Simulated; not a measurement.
# Ni2Nb2B2, PBE: a self-consistent calculation at fixed positions

Program: an electronic-structure code (development build), plane waves with its own PAW datasets. The cell is a crystal's, with a point defect. It was generated, and needn't be a real material.

## Input

Lengths are in Å, energies in eV and positions fractional. Keys for the starting density, mixing and convergence are left out.

```yaml
crystal:
  lattice:
    - [3.239855, -0.009382, -0.002752]
    - [1.639234, -6.752037, 0.001105]
    - [0.002623, 0.001149, -3.029055]
  atoms:
    - { symbol: Ni, position: [0.311129, 0.422438, 0.798437] }
    - { symbol: Nb, position: [0.620073, 0.58782, 0.252964] }
    - { symbol: B, position: [0.481096, 0.070202, 0.794555] }
    - { symbol: B, position: [0.610385, 0.901246, 0.246384] }
    - { symbol: Ni, position: [0.13075, 0.809661, 0.750141] }
    - { symbol: Nb, position: [0.899059, 0.186026, 0.40628] }
kpoints:
  mp_grid: { grid: [6, 3, 6], shift: [0.5, 0.5, 0.0] }
magnetization:
  spin_polarized: false
scf:
  occupations: { method: fermi_dirac }
  lower_state_search: "off"
hamiltonian:
  pseudopotentials: { kind: paw }
  xc: pbe
basis:
  ecutwfc: 420
```

## Result

- Free energy: -21095.2283 eV per cell, -3515.8714 eV per atom (its zero depends on the PAW datasets)
- Energy extrapolated to zero smearing: -21095.1698 eV per cell
- Valence electrons: 68
- k-points at the start of the run: 54
- Spin: not polarised

Electrons near each atom are the smooth valence density's integral over a sphere (radii in Å: Ni 1.38, Nb 1.40, B 1.15). The spheres may overlap, only waves up to 11 Å⁻¹ are summed, and the values aren't ionic charges.

| Atom | Electrons |
|---|---|
| Ni 1 | 18.46 |
| Nb 2 | 11.96 |
| B 3 | 3.26 |
| B 4 | 3.07 |
| Ni 5 | 18.12 |
| Nb 6 | 11.78 |

Long-wave Fourier components of the smooth valence density, as the integral over the cell of the density times exp(-iG·r), in electrons:

| h k l | d, Å | Re | Im |
|---|---|---|---|
| 0 1 0 | 6.747 | -9.53 | 3.73 |
| 0 2 0 | 3.374 | -2.75 | 9.46 |
| 1 1 0 | 3.154 | 16.7 | 8.97 |
| 1 0 0 | 3.146 | 2.11 | -13.1 |
| 0 0 1 | 3.029 | -1.34 | 16.0 |
| 0 1 -1 | 2.764 | -0.09 | 4.93 |
| 0 1 1 | 2.763 | -9.99 | 0.51 |
| 1 2 0 | 2.636 | 6.19 | 2.17 |
| 1 -1 0 | 2.622 | 7.31 | 1.69 |
| 0 2 -1 | 2.255 | 26.1 | 7.84 |
| 0 2 1 | 2.253 | -16.7 | 3.26 |
| 0 3 0 | 2.249 | -15.6 | -10.4 |
| 1 1 1 | 2.187 | -24.0 | 11.5 |
| 1 0 1 | 2.184 | 18.8 | -0.61 |

This state isn't known to be the ground state. Spin polarisation was switched off, and a magnetic state may lie much lower.
